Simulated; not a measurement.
# Na2O8V2Ca2, a composed functional +U: a self-consistent calculation at fixed positions

Program: an electronic-structure code (development build), plane waves with its own PAW datasets. The cell is strained, with displaced atoms. It was generated, and needn't be a real material.

## Input

Lengths are in Å, energies in eV and positions fractional. Keys for the starting density, mixing and convergence are left out.

```yaml
crystal:
  lattice:
    - [2.98180251, 4.7135138, 0.00586838]
    - [2.96621204, -4.70364236, -0.00434335]
    - [-0.00185398, -0.00786044, -7.25089785]
  atoms:
    - { symbol: Na, position: [0.49682903, 0.50436617, 0.99408775] }
    - { symbol: Na, position: [0.4937297, 0.48968034, 0.50908946] }
    - { symbol: O, position: [0.26783376, 0.78499225, 0.4289768] }
    - { symbol: O, position: [0.72725225, 0.21443852, 0.93830303] }
    - { symbol: O, position: [0.76068905, 0.26826894, 0.54615243] }
    - { symbol: O, position: [0.2445757, 0.73945102, 0.06248454] }
    - { symbol: O, position: [0.71377877, 0.81796979, 0.75033713] }
    - { symbol: O, position: [0.3033993, 0.19429276, 0.24511628] }
    - { symbol: O, position: [0.83555837, 0.70063797, 0.25579107] }
    - { symbol: O, position: [0.17725457, 0.29634887, 0.7608731] }
    - { symbol: V, position: [0.8699654, 0.16848596, 0.7433805] }
    - { symbol: V, position: [0.1498854, 0.84074422, 0.24371321] }
    - { symbol: Ca, position: [0.13759817, 0.82226009, 0.74042763] }
    - { symbol: Ca, position: [0.83530739, 0.16930196, 0.24314206] }
kpoints:
  mp_grid: { grid: [4, 4, 3], shift: [0.5, 0.0, 0.5] }
magnetization:
  spin_polarized: false
scf:
  occupations: { method: fermi_dirac, width: 0.0254 }
  lower_state_search: "off"
hamiltonian:
  pseudopotentials: { kind: paw }
  xc: { exchange: r2scan, correlation: pbe }
  hubbard: { projectors: atomic, sites: [{ species: V, l: d, u_eff: 6.35 }] }
basis:
  ecutwfc: 500
```

## Result

- Free energy: -17002.4947 eV per cell, -1214.4639 eV per atom (its zero depends on the PAW datasets)
- Energy extrapolated to zero smearing: -17002.4947 eV per cell
- Valence electrons: 112
- k-points at the start of the run: 24
- Spin: not polarised

Electrons near each atom are the smooth valence density's integral over a sphere (radii in Å: Na 1.40, O 0.95, V 1.40, Ca 1.40). The spheres may overlap, only waves up to 11 Å⁻¹ are summed, and the values aren't ionic charges.

| Atom | Electrons |
|---|---|
| Na 1 | 8.34 |
| Na 2 | 8.32 |
| O 3 | 5.89 |
| O 4 | 5.76 |
| O 5 | 5.75 |
| O 6 | 5.86 |
| O 7 | 5.74 |
| O 8 | 5.72 |
| O 9 | 5.88 |
| O 10 | 5.94 |
| V 11 | 15.39 |
| V 12 | 16.20 |
| Ca 13 | 8.35 |
| Ca 14 | 8.35 |

Eigenvalues of the Hubbard occupation matrices (for one spin):

- V 11 3d: 0.39 0.40 0.52 0.53 0.55
- V 12 3d: 0.41 0.43 0.52 0.55 0.56

Long-wave Fourier components of the smooth valence density, as its integral over the cell times exp(-iG·r), in electrons:

| h k l | d, Å | Re | Im |
|---|---|---|---|
| 0 0 1 | 7.251 | 0.16 | -0.24 |
| 1 0 0 | 5.036 | 7.91 | -0.59 |
| 0 1 0 | 5.021 | 4.64 | -0.59 |
| 1 -1 0 | 4.709 | -3.78 | -0.81 |
| 1 0 -1 | 4.140 | 12.1 | -2.26 |
| 1 0 1 | 4.133 | -13.2 | 0.42 |
| 0 1 1 | 4.130 | 12.7 | -0.58 |
| 0 1 -1 | 4.127 | -12.1 | 1.65 |
| 1 -1 -1 | 3.953 | 20.6 | -1.18 |
| 1 -1 1 | 3.945 | -20.0 | 5.22 |
| 0 0 2 | 3.625 | -22.1 | -1.18 |
| 1 1 0 | 2.974 | 39.8 | 1.32 |
| 1 0 -2 | 2.945 | -31.5 | 2.46 |
| 0 1 2 | 2.940 | -26.2 | -0.25 |

This state isn't known to be the ground state.
